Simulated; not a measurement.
# Cs4Sn2As4, r2SCAN: a self-consistent calculation at fixed positions

Program: an electronic-structure code (development build), plane waves with its own PAW datasets. The cell is disordered. It was generated, and needn't be a real material.

## Input

Lengths are in Å, energies in eV and positions fractional. Keys for the starting density, mixing and convergence are left out.

```yaml
crystal:
  lattice:
    - [7.835505, 1.251375, 1.198391]
    - [-0.427415, 7.163435, -0.028794]
    - [-0.171385, 1.473565, 7.34232]
  atoms:
    - { symbol: Cs, position: [0.808779, 0.134287, 0.06197] }
    - { symbol: Cs, position: [0.336731, 0.794831, 0.222624] }
    - { symbol: Cs, position: [0.368, 0.421363, 0.863024] }
    - { symbol: Cs, position: [0.953584, 0.491659, 0.568302] }
    - { symbol: Sn, position: [0.650098, 0.860028, 0.486277] }
    - { symbol: Sn, position: [0.693343, 0.743676, 0.883285] }
    - { symbol: As, position: [0.374557, 0.070364, 0.619673] }
    - { symbol: As, position: [0.20852, 0.228733, 0.307194] }
    - { symbol: As, position: [0.540626, 0.359167, 0.377072] }
    - { symbol: As, position: [0.919924, 0.007188, 0.603361] }
kpoints:
  mp_grid: { grid: [3, 3, 3], shift: [0.0, 0.0, 0.5] }
magnetization:
  spin_polarized: false
scf:
  occupations: { method: fermi_dirac }
  lower_state_search: "off"
hamiltonian:
  pseudopotentials: { kind: paw }
  xc: r2scan
basis:
  ecutwfc: 500
```

## Result

- Free energy: -54279.5551 eV per cell, -5427.9555 eV per atom (its zero depends on the PAW datasets)
- Energy extrapolated to zero smearing: -54279.4561 eV per cell
- Valence electrons: 124
- k-points at the start of the run: 14
- Spin: not polarised

Electrons near each atom are the smooth valence density's integral over a sphere (radii in Å: Cs 1.40, Sn 1.40, As 1.40). The spheres may overlap, only waves up to 11 Å⁻¹ are summed, and the values aren't ionic charges.

| Atom | Electrons |
|---|---|
| Cs 1 | 6.70 |
| Cs 2 | 6.71 |
| Cs 3 | 6.70 |
| Cs 4 | 6.72 |
| Sn 5 | 12.21 |
| Sn 6 | 12.16 |
| As 7 | 13.81 |
| As 8 | 13.78 |
| As 9 | 13.73 |
| As 10 | 13.81 |

Long-wave Fourier components of the smooth valence density, as its integral over the cell times exp(-iG·r), in electrons:

| h k l | d, Å | Re | Im |
|---|---|---|---|
| 1 0 0 | 7.909 | -18.6 | 6.42 |
| 0 0 1 | 7.277 | -33.4 | 1.07 |
| 0 1 0 | 7.023 | 20.3 | -11.1 |
| 1 0 1 | 5.771 | -11.6 | 8.50 |
| 0 1 1 | 5.587 | -31.1 | 20.7 |
| 1 1 0 | 5.441 | -18.7 | 1.78 |
| 1 -1 0 | 5.080 | 30.2 | 6.28 |
| 1 0 -1 | 5.018 | 16.3 | -3.36 |
| 1 1 1 | 4.957 | 7.50 | -12.7 |
| 0 1 -1 | 4.649 | 0.52 | 1.43 |
| 1 -1 -1 | 4.250 | -2.55 | 6.99 |
| 1 -1 1 | 4.086 | -5.16 | 11.2 |
| 2 0 0 | 3.955 | -6.56 | 8.43 |
| 1 1 -1 | 3.934 | 11.3 | 5.52 |

This state isn't known to be the ground state.
